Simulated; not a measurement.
# Gd2Ag2, PBE: a self-consistent calculation at fixed positions

Program: an electronic-structure code (development build), plane waves with its own PAW datasets. The cell is a known structure type with other elements put in, at an estimated volume. It was generated, and needn't be a real material.

## Input

Lengths are in Å, energies in eV and positions fractional. Keys for the starting density, mixing and convergence are left out.

```yaml
crystal:
  lattice:
    - [3.6522514, 3.6522514, 0.0]
    - [0.0, 3.6522514, 3.6522514]
    - [3.6522514, 0.0, 3.6522514]
  atoms:
    - { symbol: Gd, position: [0.25, 0.25, 0.25], spin: 7, spin_axis: [1.0, 0.0, 0.0] }
    - { symbol: Gd, position: [0.75, 0.75, 0.75], spin: 7, spin_axis: [-0.5, 0.86602, 0.0] }
    - { symbol: Ag, position: [0.0, 0.0, 0.0] }
    - { symbol: Ag, position: [0.5, 0.5, 0.5] }
kpoints:
  mp_grid: { grid: [4, 4, 4], shift: [0.0, 0.0, 0.0] }
magnetization:
  noncollinear: true
  spin_orbit: false
scf:
  occupations: { method: fermi_dirac }
hamiltonian:
  pseudopotentials: { kind: paw }
  xc: pbe
basis:
  ecutwfc: 420
```

## Result

- Free energy: -33846.8978 eV per cell, -8461.7245 eV per atom (its zero depends on the PAW datasets)
- Energy extrapolated to zero smearing: -33846.8144 eV per cell
- Valence electrons: 74
- k-points at the start of the run: 8
- Spin: spinor wavefunctions
- Total spin moment of the cell: about (7.2, 12.4, 0.0) μB

Electrons near each atom are the smooth valence density's integral over a sphere (radii in Å: Gd 1.40, Ag 1.40). The spheres may overlap, only waves up to 11 Å⁻¹ are summed, and the values aren't ionic charges. The spin moments are the program's own, under a smooth weight round each atom that overlaps its neighbours', so an atom can show some of a neighbour's spin and they needn't add up to the total.

| Atom | Electrons | Spin moment (x, y, z), μB |
|---|---|---|
| Gd 1 | 15.71 | 3.33, 5.77, 0.00 |
| Gd 2 | 15.71 | 3.33, 5.77, 0.00 |
| Ag 3 | 18.12 | 0.01, 0.01, 0.00 |
| Ag 4 | 18.12 | 0.01, 0.01, 0.00 |

Long-wave Fourier components of the smooth valence density, as its integral over the cell times exp(-iG·r), in electrons:

| h k l | d, Å | Re | Im |
|---|---|---|---|
| 0 1 1 | 3.652 | 4.53 | 0.00 |
| 1 0 1 | 3.652 | 4.53 | 0.00 |
| 1 1 0 | 3.652 | 4.53 | 0.00 |
| 1 2 1 | 2.583 | 40.3 | 0.00 |
| 2 1 1 | 2.583 | 40.3 | 0.00 |
| 0 1 -1 | 2.583 | 40.3 | 0.00 |
| 1 0 -1 | 2.583 | 40.3 | 0.00 |
| 1 1 2 | 2.583 | 40.3 | 0.00 |
| 1 -1 0 | 2.583 | 40.3 | 0.00 |
| 0 0 2 | 2.109 | 3.45 | 0.00 |
| 0 2 0 | 2.109 | 3.45 | 0.00 |
| 2 0 0 | 2.109 | 3.45 | 0.00 |
| 2 2 2 | 2.109 | 3.45 | 0.00 |
| 0 2 2 | 1.826 | 25.7 | 0.00 |

This state isn't known to be the ground state.
